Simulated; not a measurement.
# Sn4Cu4La2, a composed functional: a self-consistent calculation at fixed positions

Program: an electronic-structure code (development build), plane waves with its own PAW datasets. The cell is disordered. It was generated, and needn't be a real material.

## Input

Lengths are in Å, energies in eV and positions fractional. Keys for the starting density, mixing and convergence are left out.

```yaml
crystal:
  lattice:
    - [6.103846, -0.408892, 0.258759]
    - [-0.534075, 6.245372, -0.972875]
    - [0.107881, -0.873554, 5.966916]
  atoms:
    - { symbol: Sn, position: [0.047976, 0.056906, 0.074635] }
    - { symbol: Sn, position: [0.222363, 0.770351, 0.228586] }
    - { symbol: Cu, position: [0.111318, 0.440965, 0.383158] }
    - { symbol: Cu, position: [0.384415, 0.178921, 0.331498] }
    - { symbol: La, position: [0.895485, 0.580593, 0.83701] }
    - { symbol: La, position: [0.598106, 0.06332, 0.699578] }
    - { symbol: Sn, position: [0.549215, 0.580206, 0.495247] }
    - { symbol: Sn, position: [0.126903, 0.166578, 0.687849] }
    - { symbol: Cu, position: [0.643926, 0.89898, 0.174321] }
    - { symbol: Cu, position: [0.751058, 0.315688, 0.170977] }
kpoints:
  mp_grid: { grid: [3, 3, 3], shift: [0.0, 0.0, 0.0] }
magnetization:
  spin_polarized: false
scf:
  occupations: { method: fermi_dirac }
  lower_state_search: "off"
hamiltonian:
  pseudopotentials: { kind: paw }
  xc: { exchange: r2scan, correlation: pbe }
basis:
  ecutwfc: 500
```

## Result

- Free energy: -63201.8686 eV per cell, -6320.1869 eV per atom (its zero depends on the PAW datasets)
- Energy extrapolated to zero smearing: -63201.7876 eV per cell
- Valence electrons: 154
- k-points at the start of the run: 14
- Spin: not polarised

Electrons near each atom are the smooth valence density's integral over a sphere (radii in Å: Sn 1.40, Cu 1.40, La 1.40). The spheres may overlap, only waves up to 11 Å⁻¹ are summed, and the values aren't ionic charges.

| Atom | Electrons |
|---|---|
| Sn 1 | 12.69 |
| Sn 2 | 12.47 |
| Cu 3 | 18.69 |
| Cu 4 | 18.97 |
| La 5 | 8.35 |
| La 6 | 8.29 |
| Sn 7 | 12.44 |
| Sn 8 | 12.49 |
| Cu 9 | 18.59 |
| Cu 10 | 18.71 |

Long-wave Fourier components of the smooth valence density, as its integral over the cell times exp(-iG·r), in electrons:

| h k l | d, Å | Re | Im |
|---|---|---|---|
| 1 0 0 | 6.046 | -0.21 | -2.02 |
| 0 1 0 | 5.998 | 6.90 | -24.1 |
| 0 0 1 | 5.760 | -7.73 | -50.1 |
| 0 1 -1 | 4.927 | 27.4 | 9.96 |
| 1 -1 0 | 4.598 | -7.12 | 6.20 |
| 1 0 1 | 4.222 | 10.6 | 34.8 |
| 1 0 -1 | 4.120 | 13.9 | 11.9 |
| 1 -1 1 | 4.107 | -6.02 | 16.5 |
| 1 1 0 | 3.984 | -18.0 | -9.27 |
| 0 1 1 | 3.659 | 15.7 | 5.78 |
| 1 1 -1 | 3.585 | 9.31 | -5.57 |
| 1 -1 -1 | 3.234 | -10.7 | -23.6 |
| 0 2 -1 | 3.045 | -34.7 | 2.86 |
| 1 1 1 | 3.036 | 26.7 | -0.85 |

This state isn't known to be the ground state.
